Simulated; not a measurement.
# Hg2Se4Sb, a composed functional: a self-consistent calculation at fixed positions

Program: an electronic-structure code (development build), plane waves with its own PAW datasets. The cell is a crystal's, with a point defect. It was generated, and needn't be a real material.

## Input

Lengths are in Å, energies in eV and positions fractional. Keys for the starting density, mixing and convergence are left out.

```yaml
crystal:
  lattice:
    - [-0.011632, 5.851283, -0.018612]
    - [5.799388, -0.011632, -0.000223]
    - [2.894101, 2.938442, -5.811871]
  atoms:
    - { symbol: Hg, position: [0.561269, 0.561798, 0.975282] }
    - { symbol: Hg, position: [0.317136, 0.774827, 0.512836] }
    - { symbol: Se, position: [0.870801, 0.377009, 0.763368] }
    - { symbol: Se, position: [0.662883, 0.660202, 0.223026] }
    - { symbol: Se, position: [0.378225, 0.8982, 0.77528] }
    - { symbol: Se, position: [0.042596, 0.146174, 0.190582] }
    - { symbol: Sb, position: [0.732288, 0.188442, 0.529232] }
kpoints:
  mp_grid: { grid: [4, 4, 3], shift: [0.5, 0.5, 0.0] }
magnetization:
  spin_polarized: false
scf:
  occupations: { method: fermi_dirac, width: 0.0435 }
  lower_state_search: "off"
hamiltonian:
  pseudopotentials: { kind: paw }
  xc:
    exchange: { pbe: { weight: 1.0, kappa: 0.961, mu: 0.1754 } }
    correlation: lda
basis:
  ecutwfc: 420
```

## Result

- Free energy: -56121.6423 eV per cell, -8017.3775 eV per atom (its zero depends on the PAW datasets)
- Energy extrapolated to zero smearing: -56121.6319 eV per cell
- Valence electrons: 119
- k-points at the start of the run: 24
- Spin: not polarised

Electrons near each atom are the smooth valence density's integral over a sphere (radii in Å: Hg 1.40, Se 1.40, Sb 1.40). The spheres may overlap, only waves up to 11 Å⁻¹ are summed, and the values aren't ionic charges.

| Atom | Electrons |
|---|---|
| Hg 1 | 18.88 |
| Hg 2 | 18.65 |
| Se 3 | 15.09 |
| Se 4 | 15.15 |
| Se 5 | 15.54 |
| Se 6 | 14.95 |
| Sb 7 | 13.39 |

Long-wave Fourier components of the smooth valence density, as its integral over the cell times exp(-iG·r), in electrons:

| h k l | d, Å | Re | Im |
|---|---|---|---|
| 0 0 1 | 5.802 | -1.45 | 7.17 |
| 1 0 1 | 5.238 | 1.42 | 0.75 |
| 1 0 0 | 5.211 | -17.9 | 11.7 |
| 0 1 1 | 5.188 | -17.1 | -1.73 |
| 0 1 0 | 5.187 | -6.20 | 10.9 |
| 1 -1 0 | 4.127 | -12.4 | 12.5 |
| 1 1 1 | 4.111 | -6.57 | -13.0 |
| 1 -1 1 | 3.370 | 45.8 | -47.7 |
| 1 1 2 | 3.361 | 29.8 | 24.6 |
| 1 -1 -1 | 3.356 | 30.6 | 40.1 |
| 1 1 0 | 3.347 | 27.0 | -56.7 |
| 1 0 2 | 3.236 | -18.2 | -15.3 |
| 0 1 2 | 3.218 | -12.6 | 2.08 |
| 0 1 -1 | 3.218 | -17.3 | -0.28 |

This state isn't known to be the ground state.
